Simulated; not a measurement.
# PbS, BLYP: a self-consistent calculation at fixed positions

Program: an electronic-structure code (development build), plane waves with its own PAW datasets. The cell is a known structure type with other elements put in, then strained and with its atoms displaced. It was generated, and needn't be a real material.

## Input

Lengths are in Å, energies in eV and positions fractional. Keys for the starting density, mixing and convergence are left out.

```yaml
crystal:
  lattice:
    - [0.022217, 2.912996, 2.944486]
    - [3.001148, 0.012601, 2.954102]
    - [3.006429, 2.927893, 0.00732]
  atoms:
    - { symbol: Pb, position: [0.978626, 0.980596, 0.018142] }
    - { symbol: S, position: [0.265731, 0.256889, 0.249665] }
kpoints:
  mp_grid: { grid: [5, 5, 5], shift: [0.5, 0.0, 0.0] }
magnetization:
  spin_polarized: false
scf:
  occupations: { method: fermi_dirac, width: 0.0944 }
  lower_state_search: "off"
hamiltonian:
  pseudopotentials: { kind: paw }
  xc: blyp
basis:
  ecutwfc: 420
```

## Result

- Free energy: -12840.4261 eV per cell, -6420.2130 eV per atom (its zero depends on the PAW datasets)
- Energy extrapolated to zero smearing: -12840.4190 eV per cell
- Valence electrons: 20
- k-points at the start of the run: 63
- Spin: not polarised

Electrons near each atom are the smooth valence density's integral over a sphere (radii in Å: Pb 1.40, S 1.32). The spheres may overlap, only waves up to 11 Å⁻¹ are summed, and the values aren't ionic charges.

| Atom | Electrons |
|---|---|
| Pb 1 | 12.22 |
| S 2 | 5.57 |

Long-wave Fourier components of the smooth valence density, as its integral over the cell times exp(-iG·r), in electrons:

| h k l | d, Å | Re | Im |
|---|---|---|---|
| 1 1 1 | 3.423 | 8.85 | 4.46 |
| 0 0 1 | 3.412 | 8.39 | -4.25 |
| 0 1 0 | 3.403 | 8.20 | -2.28 |
| 1 0 0 | 3.389 | 7.97 | -2.16 |
| 0 1 1 | 2.993 | 4.82 | 0.17 |
| 1 1 0 | 2.946 | 4.57 | 2.21 |
| 1 0 1 | 2.914 | 4.76 | 0.39 |
| 1 2 1 | 2.105 | 5.56 | 1.02 |
| 1 1 2 | 2.098 | 5.69 | -0.01 |
| 1 0 -1 | 2.093 | 5.51 | 1.02 |
| 1 -1 0 | 2.078 | 5.55 | -0.01 |
| 0 1 -1 | 2.072 | 5.41 | 1.01 |
| 2 1 1 | 2.071 | 5.32 | 0.99 |
| 1 2 2 | 1.805 | 3.37 | 0.08 |

This state isn't known to be the ground state.
